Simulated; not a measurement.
# V2Te2, PBE: a self-consistent calculation at fixed positions

Program: an electronic-structure code (development build), plane waves with its own PAW datasets. The cell is a known structure type with other elements put in, at an estimated volume. It was generated, and needn't be a real material.

## Input

Lengths are in Å, energies in eV and positions fractional. Keys for the starting density, mixing and convergence are left out.

```yaml
crystal:
  lattice:
    - [2.8863624, 2.8863624, 0.0]
    - [-2.8863624, 2.8863624, 0.0]
    - [0.0, 0.0, 5.77272481]
  atoms:
    - { symbol: V, position: [0.0, 0.0, 0.0], spin: -0.43 }
    - { symbol: V, position: [0.5, 0.5, 0.5], spin: 0.43 }
    - { symbol: Te, position: [0.0, 0.0, 0.5] }
    - { symbol: Te, position: [0.5, 0.5, 0.0] }
kpoints:
  mp_grid: { grid: [5, 5, 3], shift: [0.5, 0.5, 0.0] }
magnetization:
  spin_polarized: true
scf:
  occupations: { method: gaussian, width: 0.0571 }
  lower_state_search: "off"
hamiltonian:
  pseudopotentials: { kind: paw }
  xc: pbe
basis:
  ecutwfc: 420
```

## Result

- Free energy: -19784.6615 eV per cell, -4946.1654 eV per atom (its zero depends on the PAW datasets)
- Valence electrons: 58
- Spin: collinear
- Total spin moment of the cell: about 0.0 μB

Electrons near each atom are the smooth valence density's integral over a sphere (radii in Å: V 1.40, Te 1.40). The spheres may overlap, only waves up to 11 Å⁻¹ are summed, and the values aren't ionic charges. The spin moments are the program's own, from other spheres that don't overlap.

| Atom | Electrons | Spin moment, μB |
|---|---|---|
| V 1 | 11.84 | -2.51 |
| V 2 | 11.84 | 2.51 |
| Te 3 | 14.24 | -0.02 |
| Te 4 | 14.24 | 0.02 |

Long-wave Fourier components of the smooth valence density, as the integral over the cell of the density times exp(-iG·r), in electrons:

| h k l | d, Å | Re | Im |
|---|---|---|---|
| 0 1 1 | 3.333 | -2.62 | 0.00 |
| 0 1 -1 | 3.333 | -2.62 | 0.00 |
| 1 0 1 | 3.333 | -2.62 | 0.00 |
| 1 0 -1 | 3.333 | -2.62 | 0.00 |
| 0 0 2 | 2.886 | 34.3 | 0.00 |
| 1 1 0 | 2.886 | 34.3 | 0.00 |
| 1 -1 0 | 2.886 | 34.3 | 0.00 |
| 1 1 2 | 2.041 | 24.2 | 0.00 |
| 1 1 -2 | 2.041 | 24.2 | 0.00 |
| 1 -1 2 | 2.041 | 24.2 | 0.00 |
| 1 -1 -2 | 2.041 | 24.2 | 0.00 |
| 0 2 0 | 2.041 | 24.2 | 0.00 |
| 2 0 0 | 2.041 | 24.2 | 0.00 |
| 0 2 2 | 1.666 | 18.3 | 0.00 |

This state isn't known to be the ground state.
